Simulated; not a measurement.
# Se4BiCdCu2, r2SCAN: a self-consistent calculation at fixed positions

Program: an electronic-structure code (development build), plane waves with its own PAW datasets. The cell is a known structure type with other elements put in, at an estimated volume. It was generated, and needn't be a real material.

## Input

Lengths are in Å, energies in eV and positions fractional. Keys for the starting density, mixing and convergence are left out.

```yaml
crystal:
  lattice:
    - [0.0, 5.854595, 0.0]
    - [5.854595, 0.0, 0.0]
    - [2.927298, 2.927298, -5.722373]
  atoms:
    - { symbol: Se, position: [0.39975, 0.39975, 0.7247] }
    - { symbol: Se, position: [0.60025, 0.12445, 0.2753] }
    - { symbol: Se, position: [0.87555, 0.87555, 0.7247] }
    - { symbol: Se, position: [0.12445, 0.60025, 0.2753] }
    - { symbol: Bi, position: [0.5, 0.5, 0.0] }
    - { symbol: Cd, position: [0.0, 0.0, 0.0] }
    - { symbol: Cu, position: [0.75, 0.25, 0.5] }
    - { symbol: Cu, position: [0.25, 0.75, 0.5] }
kpoints:
  mp_grid: { grid: [4, 4, 3], shift: [0.5, 0.5, 0.0] }
magnetization:
  spin_polarized: false
scf:
  occupations: { method: fermi_dirac, width: 0.0445 }
  lower_state_search: "off"
hamiltonian:
  pseudopotentials: { kind: paw }
  xc: r2scan
basis:
  ecutwfc: 500
```

## Result

- Free energy: -55855.7358 eV per cell, -6981.9670 eV per atom (its zero depends on the PAW datasets)
- Energy extrapolated to zero smearing: -55855.7237 eV per cell
- Valence electrons: 137
- k-points at the start of the run: 16
- Spin: not polarised

Electrons near each atom are the smooth valence density's integral over a sphere (radii in Å: Se 1.40, Bi 1.40, Cd 1.40, Cu 1.40). The spheres may overlap, only waves up to 11 Å⁻¹ are summed, and the values aren't ionic charges.

| Atom | Electrons |
|---|---|
| Se 1 | 15.21 |
| Se 2 | 15.21 |
| Se 3 | 15.21 |
| Se 4 | 15.21 |
| Bi 5 | 13.05 |
| Cd 6 | 18.68 |
| Cu 7 | 18.56 |
| Cu 8 | 18.56 |

Long-wave Fourier components of the smooth valence density, as its integral over the cell times exp(-iG·r), in electrons:

| h k l | d, Å | Re | Im |
|---|---|---|---|
| 0 0 1 | 5.722 | -14.3 | 0.00 |
| 0 1 0 | 5.212 | 2.81 | 0.00 |
| 0 1 1 | 5.212 | 2.81 | 0.00 |
| 1 0 0 | 5.212 | 2.81 | 0.00 |
| 1 0 1 | 5.212 | 2.81 | 0.00 |
| 1 1 1 | 4.140 | -6.28 | 0.00 |
| 1 -1 0 | 4.140 | -6.28 | 0.00 |
| 1 1 2 | 3.354 | 53.6 | -45.8 |
| 1 1 0 | 3.354 | 53.6 | 45.8 |
| 1 -1 1 | 3.354 | 53.6 | 45.8 |
| 1 -1 -1 | 3.354 | 53.6 | -45.8 |
| 0 1 2 | 3.196 | 8.60 | 0.00 |
| 0 1 -1 | 3.196 | 8.60 | 0.00 |
| 1 0 2 | 3.196 | 8.60 | 0.00 |

This state isn't known to be the ground state.
